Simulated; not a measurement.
# NaCrS2, HSE06: a self-consistent calculation at fixed positions

Program: an electronic-structure code (development build), plane waves with its own PAW datasets. The cell is strained, with displaced atoms. It was generated, and needn't be a real material.

## Input

Lengths are in Å, energies in eV and positions fractional. Keys for the starting density, mixing and convergence are left out.

```yaml
crystal:
  lattice:
    - [1.905466, 3.136755, -0.006204]
    - [-1.773943, 3.06082, -0.002208]
    - [-0.051147, -2.074733, 6.58117]
  atoms:
    - { symbol: Na, position: [0.501488, 0.501441, 0.482621] }
    - { symbol: Cr, position: [0.035252, 0.055906, 0.037064], spin: 3.0 }
    - { symbol: S, position: [0.187705, 0.316575, 0.780525] }
    - { symbol: S, position: [0.691507, 0.742989, 0.202668] }
kpoints:
  mp_grid: { grid: [6, 6, 3], shift: [0, 0, 0] }
magnetization:
  spin_polarized: true
scf:
  occupations: { method: fermi_dirac, width: 0.1147 }
hamiltonian:
  pseudopotentials: { kind: paw }
  xc: hse06
basis:
  ecutwfc: 420
```

## Result

- Free energy: -6672.1073 eV per cell, -1668.0268 eV per atom (its zero depends on the PAW datasets)
- Energy extrapolated to zero smearing: -6672.1068 eV per cell
- Valence electrons: 35
- k-points at the start of the run: 56
- Spin: collinear
- Total spin moment of the cell: about 3.0 μB

Electrons near each atom are the smooth valence density's integral over a sphere (radii in Å: Na 1.40, Cr 1.40, S 1.32). The spheres may overlap, only waves up to 11 Å⁻¹ are summed, and the values aren't ionic charges. The spin moments are the program's own, from other spheres that don't overlap.

| Atom | Electrons | Spin moment, μB |
|---|---|---|
| Na 1 | 8.33 | 0.00 |
| Cr 2 | 13.21 | 2.79 |
| S 3 | 5.29 | -0.14 |
| S 4 | 5.58 | -0.06 |

Long-wave Fourier components of the smooth valence density, as the integral over the cell of the density times exp(-iG·r), in electrons:

| h k l | d, Å | Re | Im |
|---|---|---|---|
| 0 0 1 | 6.578 | 6.57 | -3.57 |
| 0 0 2 | 3.289 | 10.0 | -3.48 |
| 1 0 0 | 3.178 | 2.61 | -1.96 |
| 0 1 0 | 3.068 | 0.88 | -2.90 |
| 1 0 -1 | 3.065 | 11.0 | -2.46 |
| 1 1 -1 | 3.061 | 2.06 | -2.33 |
| 0 1 -1 | 2.962 | 10.7 | -0.63 |
| 1 1 0 | 2.952 | 9.35 | -6.14 |
| 1 0 1 | 2.693 | 17.8 | -1.47 |
| 0 1 1 | 2.629 | 16.9 | -4.52 |
| 1 1 -2 | 2.626 | 18.4 | -2.05 |
| 1 0 -2 | 2.500 | 0.31 | 2.82 |
| 0 1 -2 | 2.440 | 1.23 | 2.50 |
| 1 1 1 | 2.433 | -2.00 | -6.70 |

This state isn't known to be the ground state. A hybrid can settle in a wrong state on a partly filled d or f shell, so these values are doubtful.
